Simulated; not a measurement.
# Ni2O2Cl2, r2SCAN: a self-consistent calculation at fixed positions

Program: an electronic-structure code (development build), plane waves with its own PAW datasets. The cell is a known structure type with other elements put in, then strained and with its atoms displaced. It was generated, and needn't be a real material.

## Input

Lengths are in Å, energies in eV and positions fractional. Keys for the starting density, mixing and convergence are left out.

```yaml
crystal:
  lattice:
    - [3.657231, -0.002675, 0.003338]
    - [-0.002354, 3.244746, 0.01326]
    - [0.00681, 0.03074, 7.453275]
  atoms:
    - { symbol: Ni, position: [0.995614, 0.502521, 0.098607] }
    - { symbol: Ni, position: [0.471539, 0.983567, 0.902807] }
    - { symbol: O, position: [0.996724, 0.009275, 0.92198] }
    - { symbol: O, position: [0.481248, 0.495261, 0.091149] }
    - { symbol: Cl, position: [0.999679, 0.99816, 0.304089] }
    - { symbol: Cl, position: [0.499452, 0.509128, 0.694368] }
kpoints:
  mp_grid: { grid: [5, 6, 3], shift: [0.0, 0.5, 0.5] }
magnetization:
  spin_polarized: false
scf:
  occupations: { method: fermi_dirac }
  lower_state_search: "off"
hamiltonian:
  pseudopotentials: { kind: paw }
  xc: r2scan
basis:
  ecutwfc: 500
```

## Result

- Free energy: -14993.6428 eV per cell, -2498.9405 eV per atom (its zero depends on the PAW datasets)
- Energy extrapolated to zero smearing: -14993.5559 eV per cell
- Valence electrons: 62
- k-points at the start of the run: 45
- Spin: not polarised

Electrons near each atom are the smooth valence density's integral over a sphere (radii in Å: Ni 1.38, O 0.95, Cl 1.28). The spheres may overlap, only waves up to 11 Å⁻¹ are summed, and the values aren't ionic charges.

| Atom | Electrons |
|---|---|
| Ni 1 | 18.45 |
| Ni 2 | 18.39 |
| O 3 | 5.72 |
| O 4 | 5.70 |
| Cl 5 | 6.24 |
| Cl 6 | 6.23 |

Long-wave Fourier components of the smooth valence density, as its integral over the cell times exp(-iG·r), in electrons:

| h k l | d, Å | Re | Im |
|---|---|---|---|
| 0 0 1 | 7.453 | 33.3 | -0.55 |
| 0 0 2 | 3.727 | 7.59 | -0.55 |
| 1 0 0 | 3.657 | 0.24 | -2.68 |
| 1 0 1 | 3.286 | 1.69 | -20.6 |
| 1 0 -1 | 3.281 | -0.98 | 16.4 |
| 0 1 0 | 3.245 | -0.07 | 1.52 |
| 0 1 1 | 2.984 | -0.55 | 14.2 |
| 0 1 -1 | 2.966 | 0.99 | -12.5 |
| 1 0 2 | 2.613 | 2.32 | -14.0 |
| 1 0 -2 | 2.608 | -1.50 | 12.3 |
| 0 0 3 | 2.484 | -2.54 | 0.18 |
| 0 1 2 | 2.457 | -0.14 | 32.6 |
| 0 1 -2 | 2.437 | 1.52 | -32.0 |
| 1 -1 0 | 2.429 | -11.7 | -0.66 |

This state isn't known to be the ground state.
